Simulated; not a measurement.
# Cl6B2Br, PBE: a self-consistent calculation at fixed positions

Program: an electronic-structure code (development build), plane waves with its own PAW datasets. The cell is a crystal's, with a point defect. It was generated, and needn't be a real material.

## Input

Lengths are in Å, energies in eV and positions fractional. Keys for the starting density, mixing and convergence are left out.

```yaml
crystal:
  lattice:
    - [6.722933, -0.061078, -0.012602]
    - [-3.414361, 5.651939, 0.048517]
    - [-0.013503, 0.052232, 7.052819]
  atoms:
    - { symbol: Cl, position: [0.287609, 0.9773, 0.270038] }
    - { symbol: Cl, position: [0.34051, 0.383195, 0.733311] }
    - { symbol: Cl, position: [0.975475, 0.295371, 0.247625] }
    - { symbol: Cl, position: [0.622505, 0.973025, 0.734038] }
    - { symbol: Cl, position: [0.677888, 0.672106, 0.287238] }
    - { symbol: Cl, position: [0.010713, 0.659146, 0.728646] }
    - { symbol: B, position: [0.373767, 0.709857, 0.250553] }
    - { symbol: B, position: [0.691395, 0.33653, 0.768115] }
    - { symbol: Br, position: [0.068386, 0.977244, 0.059297] }
kpoints:
  mp_grid: { grid: [3, 3, 3], shift: [0.5, 0.5, 0.0] }
magnetization:
  spin_polarized: false
scf:
  occupations: { method: fermi_dirac }
  lower_state_search: "off"
hamiltonian:
  pseudopotentials: { kind: paw }
  xc: pbe
basis:
  ecutwfc: 420
```

## Result

- Free energy: -9566.1262 eV per cell, -1062.9029 eV per atom (its zero depends on the PAW datasets)
- Energy extrapolated to zero smearing: -9566.0303 eV per cell
- Valence electrons: 55
- k-points at the start of the run: 14
- Spin: not polarised

Electrons near each atom are the smooth valence density's integral over a sphere (radii in Å: Cl 1.28, B 1.15, Br 1.40). The spheres may overlap, only waves up to 11 Å⁻¹ are summed, and the values aren't ionic charges.

| Atom | Electrons |
|---|---|
| Cl 1 | 6.24 |
| Cl 2 | 5.99 |
| Cl 3 | 6.04 |
| Cl 4 | 6.02 |
| Cl 5 | 6.07 |
| Cl 6 | 6.06 |
| B 7 | 2.00 |
| B 8 | 1.97 |
| Br 9 | 6.12 |

Long-wave Fourier components of the smooth valence density, as its integral over the cell times exp(-iG·r), in electrons:

| h k l | d, Å | Re | Im |
|---|---|---|---|
| 0 0 1 | 7.052 | 1.48 | -2.01 |
| 1 -1 0 | 5.817 | 2.15 | -1.30 |
| 1 0 0 | 5.723 | 2.99 | -2.45 |
| 0 1 0 | 5.620 | 2.96 | 3.13 |
| 1 -1 -1 | 4.511 | 1.97 | 1.71 |
| 1 -1 1 | 4.464 | 3.19 | -5.39 |
| 1 0 1 | 4.454 | 2.45 | -5.98 |
| 1 0 -1 | 4.434 | 6.39 | 2.08 |
| 0 1 1 | 4.427 | 6.15 | -5.66 |
| 0 1 -1 | 4.364 | 2.25 | 3.49 |
| 0 0 2 | 3.526 | -24.3 | -2.13 |
| 2 -1 0 | 3.361 | -7.30 | -5.05 |
| 1 -2 0 | 3.299 | -8.68 | -2.29 |
| 1 1 0 | 3.247 | -3.62 | -3.03 |

This state isn't known to be the ground state.
